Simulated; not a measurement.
# Ba4S12, r2SCAN: a self-consistent calculation at fixed positions

Program: an electronic-structure code (development build), plane waves with its own PAW datasets. The cell matches entry 1010269 of the Crystallography Open Database, at 1.045 times its volume per atom.

## Input

Lengths are in Å, energies in eV and positions fractional. Keys for the starting density, mixing and convergence are left out.

```yaml
crystal:
  lattice:
    - [8.44363158, 0.0, 0.0]
    - [0.0, 9.7832462, 0.0]
    - [0.0, 0.0, 4.8916231]
  atoms:
    - { symbol: Ba, position: [0.0, 0.0, 0.0] }
    - { symbol: Ba, position: [0.5, 0.5, 0.0] }
    - { symbol: Ba, position: [0.0, 0.5, 0.0] }
    - { symbol: Ba, position: [0.5, 0.0, 0.0] }
    - { symbol: S, position: [0.25, 0.25, 0.0] }
    - { symbol: S, position: [0.75, 0.75, 0.0] }
    - { symbol: S, position: [0.75, 0.25, 0.0] }
    - { symbol: S, position: [0.25, 0.75, 0.0] }
    - { symbol: S, position: [0.25, 0.5, 0.5] }
    - { symbol: S, position: [0.75, 0.5, 0.5] }
    - { symbol: S, position: [0.75, 0.0, 0.5] }
    - { symbol: S, position: [0.25, 0.0, 0.5] }
    - { symbol: S, position: [0.124, 0.309, 0.382] }
    - { symbol: S, position: [0.876, 0.691, 0.382] }
    - { symbol: S, position: [0.624, 0.191, 0.618] }
    - { symbol: S, position: [0.376, 0.809, 0.618] }
kpoints:
  mp_grid: { grid: [2, 2, 4], shift: [0.0, 0.5, 0.5] }
magnetization:
  spin_polarized: false
scf:
  occupations: { method: fermi_dirac }
  lower_state_search: "off"
hamiltonian:
  pseudopotentials: { kind: paw }
  xc: r2scan
basis:
  ecutwfc: 500
```

## Result

- Free energy: -34744.6164 eV per cell, -2171.5385 eV per atom (its zero depends on the PAW datasets)
- Energy extrapolated to zero smearing: -34744.6157 eV per cell
- Valence electrons: 112
- k-points at the start of the run: 4
- Spin: not polarised

Electrons near each atom are the smooth valence density's integral over a sphere (radii in Å: Ba 1.40, S 1.32). The spheres may overlap, only waves up to 11 Å⁻¹ are summed, and the values aren't ionic charges.

| Atom | Electrons |
|---|---|
| Ba 1 | 7.34 |
| Ba 2 | 7.34 |
| Ba 3 | 7.45 |
| Ba 4 | 7.45 |
| S 5 | 5.29 |
| S 6 | 5.29 |
| S 7 | 5.29 |
| S 8 | 5.29 |
| S 9 | 5.28 |
| S 10 | 5.28 |
| S 11 | 5.28 |
| S 12 | 5.28 |
| S 13 | 5.31 |
| S 14 | 5.31 |
| S 15 | 5.31 |
| S 16 | 5.31 |

Long-wave Fourier components of the smooth valence density, as the integral over the cell of the density times exp(-iG·r), in electrons:

| h k l | d, Å | Re | Im |
|---|---|---|---|
| 1 1 0 | 6.392 | -5.32 | 0.00 |
| 1 -1 0 | 6.392 | -5.32 | 0.00 |
| 0 0 1 | 4.892 | 12.7 | 0.00 |
| 0 2 0 | 4.892 | 12.6 | 0.00 |
| 0 1 1 | 4.375 | 0.00 | 4.00 |
| 0 1 -1 | 4.375 | 0.00 | -4.00 |
| 1 0 1 | 4.233 | 0.00 | -7.36 |
| 1 0 -1 | 4.233 | 0.00 | 7.36 |
| 1 2 0 | 4.233 | 7.27 | 0.00 |
| 1 -2 0 | 4.233 | -7.27 | 0.00 |
| 2 0 0 | 4.222 | -9.83 | 0.00 |
| 1 1 1 | 3.885 | 2.61 | 6.17 |
| 1 1 -1 | 3.885 | 2.61 | -6.17 |
| 1 -1 1 | 3.885 | 2.61 | -6.17 |

This state isn't known to be the ground state.
